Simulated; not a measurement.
# La4Sn4Te4, PBE: a self-consistent calculation at fixed positions

Program: an electronic-structure code (development build), plane waves with its own PAW datasets. The cell is a known structure type with other elements put in, then strained and with its atoms displaced. It was generated, and needn't be a real material.

## Input

Lengths are in Å, energies in eV and positions fractional. Keys for the starting density, mixing and convergence are left out.

```yaml
crystal:
  lattice:
    - [7.797506, -0.046968, -0.022949]
    - [-0.025009, 4.239919, 0.054555]
    - [-0.030163, 0.134664, 10.25417]
  atoms:
    - { symbol: La, position: [0.220803, 0.249177, 0.34617] }
    - { symbol: La, position: [0.276928, 0.759779, 0.843776] }
    - { symbol: La, position: [0.721131, 0.24757, 0.15768] }
    - { symbol: La, position: [0.775664, 0.750512, 0.655565] }
    - { symbol: Sn, position: [0.085239, 0.243358, 0.039371] }
    - { symbol: Sn, position: [0.40624, 0.738297, 0.537695] }
    - { symbol: Sn, position: [0.592539, 0.257508, 0.461697] }
    - { symbol: Sn, position: [0.904217, 0.739151, 0.959142] }
    - { symbol: Te, position: [0.090088, 0.24285, 0.653313] }
    - { symbol: Te, position: [0.410613, 0.736627, 0.14928] }
    - { symbol: Te, position: [0.597982, 0.237269, 0.851434] }
    - { symbol: Te, position: [0.902167, 0.74498, 0.351614] }
kpoints:
  mp_grid: { grid: [3, 4, 2], shift: [0.5, 0.0, 0.5] }
magnetization:
  spin_polarized: false
scf:
  occupations: { method: fermi_dirac, width: 0.0327 }
  lower_state_search: "off"
hamiltonian:
  pseudopotentials: { kind: paw }
  xc: pbe
basis:
  ecutwfc: 420
```

## Result

- Free energy: -77027.0284 eV per cell, -6418.9190 eV per atom (its zero depends on the PAW datasets)
- Energy extrapolated to zero smearing: -77027.0069 eV per cell
- Valence electrons: 164
- k-points at the start of the run: 12
- Spin: not polarised

Electrons near each atom are the smooth valence density's integral over a sphere (radii in Å: La 1.40, Sn 1.40, Te 1.40). The spheres may overlap, only waves up to 11 Å⁻¹ are summed, and the values aren't ionic charges.

| Atom | Electrons |
|---|---|
| La 1 | 8.27 |
| La 2 | 8.27 |
| La 3 | 8.29 |
| La 4 | 8.29 |
| Sn 5 | 12.46 |
| Sn 6 | 12.47 |
| Sn 7 | 12.47 |
| Sn 8 | 12.47 |
| Te 9 | 14.20 |
| Te 10 | 14.20 |
| Te 11 | 14.20 |
| Te 12 | 14.20 |

Long-wave Fourier components of the smooth valence density, as its integral over the cell times exp(-iG·r), in electrons:

| h k l | d, Å | Re | Im |
|---|---|---|---|
| 0 0 1 | 10.252 | -0.02 | 0.31 |
| 1 0 0 | 7.797 | 0.13 | 1.90 |
| 1 0 -1 | 6.223 | 8.76 | -0.30 |
| 1 0 1 | 6.189 | 9.09 | 1.45 |
| 0 0 2 | 5.126 | 12.7 | 0.63 |
| 1 0 -2 | 4.294 | 12.3 | -0.04 |
| 1 0 2 | 4.272 | -13.2 | 0.56 |
| 0 1 0 | 4.239 | -0.88 | -0.03 |
| 0 1 1 | 3.953 | 9.10 | 1.85 |
| 2 0 0 | 3.898 | 11.8 | 0.19 |
| 0 1 -1 | 3.882 | -7.16 | -2.39 |
| 1 -1 0 | 3.743 | 0.69 | 0.82 |
| 1 1 0 | 3.706 | 1.10 | -1.12 |
| 2 0 -1 | 3.651 | -17.6 | 0.14 |

This state isn't known to be the ground state.
